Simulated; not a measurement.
# Cu4Sb4S8Se, a composed functional: a self-consistent calculation at fixed positions

Program: an electronic-structure code (development build), plane waves with its own PAW datasets. The cell is a crystal's, with a point defect. It was generated, and needn't be a real material.

## Input

Lengths are in Å, energies in eV and positions fractional. Keys for the starting density, mixing and convergence are left out.

```yaml
crystal:
  lattice:
    - [6.396286, -0.02348, -0.1301]
    - [-0.014788, 3.827494, -0.0647]
    - [-0.313036, -0.247174, 14.49225]
  atoms:
    - { symbol: Cu, position: [0.762636, 0.730441, 0.174267], spin: 1.0 }
    - { symbol: Cu, position: [0.709956, 0.226862, 0.683935], spin: -1.0 }
    - { symbol: Cu, position: [0.243597, 0.719808, 0.331562], spin: -1.0 }
    - { symbol: Cu, position: [0.235102, 0.289006, 0.816883], spin: -1.0 }
    - { symbol: Sb, position: [0.284473, 0.273277, 0.070373], spin: 0.0 }
    - { symbol: Sb, position: [0.269846, 0.719467, 0.5527], spin: 0.0 }
    - { symbol: Sb, position: [0.73022, 0.231603, 0.43424], spin: 0.0 }
    - { symbol: Sb, position: [0.723742, 0.793391, 0.946183], spin: 0.0 }
    - { symbol: S, position: [0.625036, 0.324052, 0.108156], spin: 0.0 }
    - { symbol: S, position: [0.8868, 0.71372, 0.587643], spin: 0.0 }
    - { symbol: S, position: [0.163495, 0.249734, 0.411301], spin: 0.0 }
    - { symbol: S, position: [0.381005, 0.791047, 0.888394], spin: 0.0 }
    - { symbol: S, position: [0.125834, 0.708695, 0.179014], spin: 0.0 }
    - { symbol: S, position: [0.335115, 0.288746, 0.653544], spin: 0.0 }
    - { symbol: S, position: [0.612078, 0.724249, 0.344659], spin: 0.0 }
    - { symbol: S, position: [0.848375, 0.251214, 0.818885], spin: 0.0 }
    - { symbol: Se, position: [0.576438, 0.810378, 0.768888], spin: 0.0 }
kpoints:
  mp_grid: { grid: [3, 5, 2], shift: [0.0, 0.5, 0.5] }
magnetization:
  spin_polarized: true
scf:
  occupations: { method: cold, width: 0.0916 }
hamiltonian:
  pseudopotentials: { kind: paw }
  xc: { exchange: r2scan, correlation: pbesol }
basis:
  ecutwfc: 500
```

## Result

- Free energy: -65326.7455 eV per cell, -3842.7497 eV per atom (its zero depends on the PAW datasets)
- Energy extrapolated to zero smearing: -65326.7483 eV per cell
- Valence electrons: 200
- k-points at the start of the run: 15
- Spin: collinear, with every site's spin moment under 0.01 μB

Electrons near each atom are the smooth valence density's integral over a sphere (radii in Å: Cu 1.40, Sb 1.40, S 1.32, Se 1.40). The spheres may overlap, only waves up to 11 Å⁻¹ are summed, and the values aren't ionic charges.

| Atom | Electrons |
|---|---|
| Cu 1 | 18.77 |
| Cu 2 | 18.85 |
| Cu 3 | 18.71 |
| Cu 4 | 18.46 |
| Sb 5 | 13.10 |
| Sb 6 | 13.14 |
| Sb 7 | 12.95 |
| Sb 8 | 13.03 |
| S 9 | 5.79 |
| S 10 | 5.31 |
| S 11 | 5.40 |
| S 12 | 5.68 |
| S 13 | 5.40 |
| S 14 | 5.60 |
| S 15 | 5.52 |
| S 16 | 5.50 |
| Se 17 | 15.48 |

Long-wave Fourier components of the smooth valence density, as its integral over the cell times exp(-iG·r), in electrons:

| h k l | d, Å | Re | Im |
|---|---|---|---|
| 0 0 1 | 14.477 | -1.45 | 14.4 |
| 0 0 2 | 7.238 | -23.7 | 3.84 |
| 1 0 0 | 6.392 | -22.2 | 4.78 |
| 1 0 -1 | 5.940 | 1.78 | 21.4 |
| 1 0 1 | 5.758 | -11.2 | -9.08 |
| 1 0 -2 | 4.894 | -13.4 | -5.77 |
| 0 0 3 | 4.825 | -9.20 | -23.1 |
| 1 0 2 | 4.694 | 27.0 | -7.59 |
| 1 0 -3 | 3.932 | -13.7 | -13.4 |
| 0 1 0 | 3.826 | -5.46 | 11.5 |
| 1 0 3 | 3.776 | -3.09 | 13.2 |
| 0 1 -1 | 3.730 | -32.7 | -8.58 |
| 0 1 1 | 3.668 | 34.8 | 10.6 |
| 0 0 4 | 3.619 | -19.4 | -4.92 |

This state isn't known to be the ground state.
